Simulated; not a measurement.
# Er4Si8Os8B, PBE: a self-consistent calculation at fixed positions

Program: an electronic-structure code (development build), plane waves with its own PAW datasets. The cell is a crystal's, with a point defect. It was generated, and needn't be a real material.

## Input

Lengths are in Å, energies in eV and positions fractional. Keys for the starting density, mixing and convergence are left out.

```yaml
crystal:
  lattice:
    - [-2.063175, 6.130847, 5.001357]
    - [6.288891, -1.947143, 4.9201]
    - [2.026144, 1.910111, -4.845951]
  atoms:
    - { symbol: Er, position: [0.012967, 0.994317, 0.00602] }
    - { symbol: Er, position: [0.977148, 0.498777, 0.462164] }
    - { symbol: Er, position: [0.495984, 0.006762, 0.500122] }
    - { symbol: Er, position: [0.497801, 0.484538, 0.993863] }
    - { symbol: Si, position: [0.189698, 0.198144, 0.653963] }
    - { symbol: Si, position: [0.17801, 0.67525, 0.133443] }
    - { symbol: Si, position: [0.681023, 0.199557, 0.150544] }
    - { symbol: Si, position: [0.690051, 0.693513, 0.636511] }
    - { symbol: Si, position: [0.315887, 0.335531, 0.378828] }
    - { symbol: Si, position: [0.311972, 0.823715, 0.874021] }
    - { symbol: Si, position: [0.826867, 0.321653, 0.89049] }
    - { symbol: Si, position: [0.799912, 0.799301, 0.36729] }
    - { symbol: Os, position: [0.394684, 0.122231, 0.006558] }
    - { symbol: Os, position: [0.375086, 0.624826, 0.504582] }
    - { symbol: Os, position: [0.897781, 0.130695, 0.551301] }
    - { symbol: Os, position: [0.855135, 0.633992, 0.981572] }
    - { symbol: Os, position: [0.105911, 0.366644, 0.985139] }
    - { symbol: Os, position: [0.1295, 0.873387, 0.486333] }
    - { symbol: Os, position: [0.625874, 0.372311, 0.486588] }
    - { symbol: Os, position: [0.636402, 0.872521, 0.998395] }
    - { symbol: B, position: [0.755638, 0.115805, 0.782087] }
kpoints:
  mp_grid: { grid: [3, 3, 4], shift: [0.5, 0.5, 0.5] }
magnetization:
  spin_polarized: false
scf:
  occupations: { method: fermi_dirac }
  lower_state_search: "off"
hamiltonian:
  pseudopotentials: { kind: paw }
  xc: pbe
basis:
  ecutwfc: 420
```

## Result

- Free energy: -144667.4667 eV per cell, -6888.9270 eV per atom (its zero depends on the PAW datasets)
- Energy extrapolated to zero smearing: -144666.3236 eV per cell
- Valence electrons: 251
- k-points at the start of the run: 18
- Spin: not polarised

Electrons near each atom are the smooth valence density's integral over a sphere (radii in Å: Er 1.40, Si 1.40, Os 1.40, B 1.15). The spheres may overlap, only waves up to 11 Å⁻¹ are summed, and the values aren't ionic charges.

| Atom | Electrons |
|---|---|
| Er 1 | 20.12 |
| Er 2 | 20.07 |
| Er 3 | 20.24 |
| Er 4 | 20.05 |
| Si 5 | 4.34 |
| Si 6 | 4.24 |
| Si 7 | 4.56 |
| Si 8 | 4.62 |
| Si 9 | 4.20 |
| Si 10 | 4.11 |
| Si 11 | 5.20 |
| Si 12 | 4.11 |
| Os 13 | 15.33 |
| Os 14 | 15.28 |
| Os 15 | 15.41 |
| Os 16 | 15.39 |
| Os 17 | 15.52 |
| Os 18 | 15.18 |
| Os 19 | 15.33 |
| Os 20 | 15.21 |
| B 21 | 3.57 |

Long-wave Fourier components of the smooth valence density, as its integral over the cell times exp(-iG·r), in electrons:

| h k l | d, Å | Re | Im |
|---|---|---|---|
| 0 1 0 | 7.704 | 1.72 | -4.04 |
| 1 0 0 | 7.537 | 0.32 | 5.91 |
| 1 -1 0 | 5.806 | -0.10 | -5.53 |
| 1 0 -1 | 5.093 | 4.31 | 2.55 |
| 1 1 0 | 5.048 | 0.94 | -2.98 |
| 0 1 -1 | 4.978 | -1.70 | -6.39 |
| 1 1 -1 | 4.900 | -28.6 | -0.61 |
| 0 0 1 | 4.876 | 1.84 | 2.34 |
| 0 2 0 | 3.852 | 52.6 | 2.10 |
| 1 -1 -1 | 3.802 | 64.0 | -3.29 |
| 2 0 -1 | 3.772 | 4.55 | -2.09 |
| 2 0 0 | 3.768 | 56.9 | 2.60 |
| 0 2 -1 | 3.718 | -7.80 | 8.88 |
| 1 -1 1 | 3.669 | 47.3 | 4.68 |

This state isn't known to be the ground state.
